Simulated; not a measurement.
# F11TmK2Ag, r2SCAN: a self-consistent calculation at fixed positions

Program: an electronic-structure code (development build), plane waves with its own PAW datasets. The cell is a known structure type with other elements put in, at an estimated volume. It was generated, and needn't be a real material.

## Input

Lengths are in Å, energies in eV and positions fractional. Keys for the starting density, mixing and convergence are left out.

```yaml
crystal:
  lattice:
    - [8.426786, 0.0, 0.0]
    - [-0.709106, 6.109932, 0.0]
    - [-2.314706, -2.033036, 5.487759]
  atoms:
    - { symbol: F, position: [0.3462, 0.7313, 0.6012] }
    - { symbol: F, position: [0.6538, 0.2687, 0.3988] }
    - { symbol: F, position: [0.0108, 0.3366, 0.3448] }
    - { symbol: F, position: [0.9892, 0.6634, 0.6552] }
    - { symbol: Tm, position: [0.0, 0.0, 0.0] }
    - { symbol: F, position: [0.5, 0.5, 0.0] }
    - { symbol: F, position: [0.3136, 0.222, 0.519] }
    - { symbol: F, position: [0.6864, 0.778, 0.481] }
    - { symbol: K, position: [0.2311, 0.5042, 0.7359] }
    - { symbol: K, position: [0.7689, 0.4958, 0.2641] }
    - { symbol: F, position: [0.1106, 0.2627, 0.8416] }
    - { symbol: F, position: [0.8894, 0.7373, 0.1584] }
    - { symbol: F, position: [0.7144, 0.204, 0.9431] }
    - { symbol: F, position: [0.2856, 0.796, 0.0569] }
    - { symbol: Ag, position: [0.5, 0.0, 0.5] }
kpoints:
  mp_grid: { grid: [3, 3, 4], shift: [0.0, 0.0, 0.0] }
magnetization:
  spin_polarized: false
scf:
  occupations: { method: gaussian, width: 0.0185 }
  lower_state_search: standard
hamiltonian:
  pseudopotentials: { kind: paw }
  xc: r2scan
basis:
  ecutwfc: 500
```

## Result

- Free energy: -32507.1166 eV per cell, -2167.1411 eV per atom (its zero depends on the PAW datasets)
- Energy extrapolated to zero smearing: -32507.1135 eV per cell
- Valence electrons: 137
- k-points at the start of the run: 19
- Spin: not polarised

Electrons near each atom are the smooth valence density's integral over a sphere (radii in Å: F 0.96, Tm 1.40, K 1.40, Ag 1.40). The spheres may overlap, only waves up to 11 Å⁻¹ are summed, and the values aren't ionic charges.

| Atom | Electrons |
|---|---|
| F 1 | 6.53 |
| F 2 | 6.53 |
| F 3 | 6.59 |
| F 4 | 6.59 |
| Tm 5 | 20.32 |
| F 6 | 6.49 |
| F 7 | 6.57 |
| F 8 | 6.57 |
| K 9 | 8.30 |
| K 10 | 8.30 |
| F 11 | 6.62 |
| F 12 | 6.62 |
| F 13 | 6.57 |
| F 14 | 6.57 |
| Ag 15 | 17.46 |

Long-wave Fourier components of the smooth valence density, as its integral over the cell times exp(-iG·r), in electrons:

| h k l | d, Å | Re | Im |
|---|---|---|---|
| 1 0 0 | 7.600 | 6.58 | 0.00 |
| 1 0 -1 | 5.734 | 11.4 | 0.00 |
| 0 1 0 | 5.729 | 11.3 | 0.00 |
| 0 0 1 | 5.488 | -2.92 | 0.00 |
| 1 -1 0 | 5.228 | -2.61 | 0.00 |
| 0 1 -1 | 4.905 | 4.05 | 0.00 |
| 1 1 -1 | 4.473 | 65.6 | 0.00 |
| 1 1 0 | 4.118 | 2.07 | 0.00 |
| 2 0 -1 | 4.008 | 0.60 | 0.00 |
| 1 -1 1 | 3.841 | 15.1 | 0.00 |
| 2 0 0 | 3.800 | 16.5 | 0.00 |
| 1 0 1 | 3.763 | 52.1 | 0.00 |
| 1 -1 -1 | 3.732 | 45.6 | 0.00 |
| 2 -1 0 | 3.596 | 46.4 | 0.00 |

This state isn't known to be the ground state.
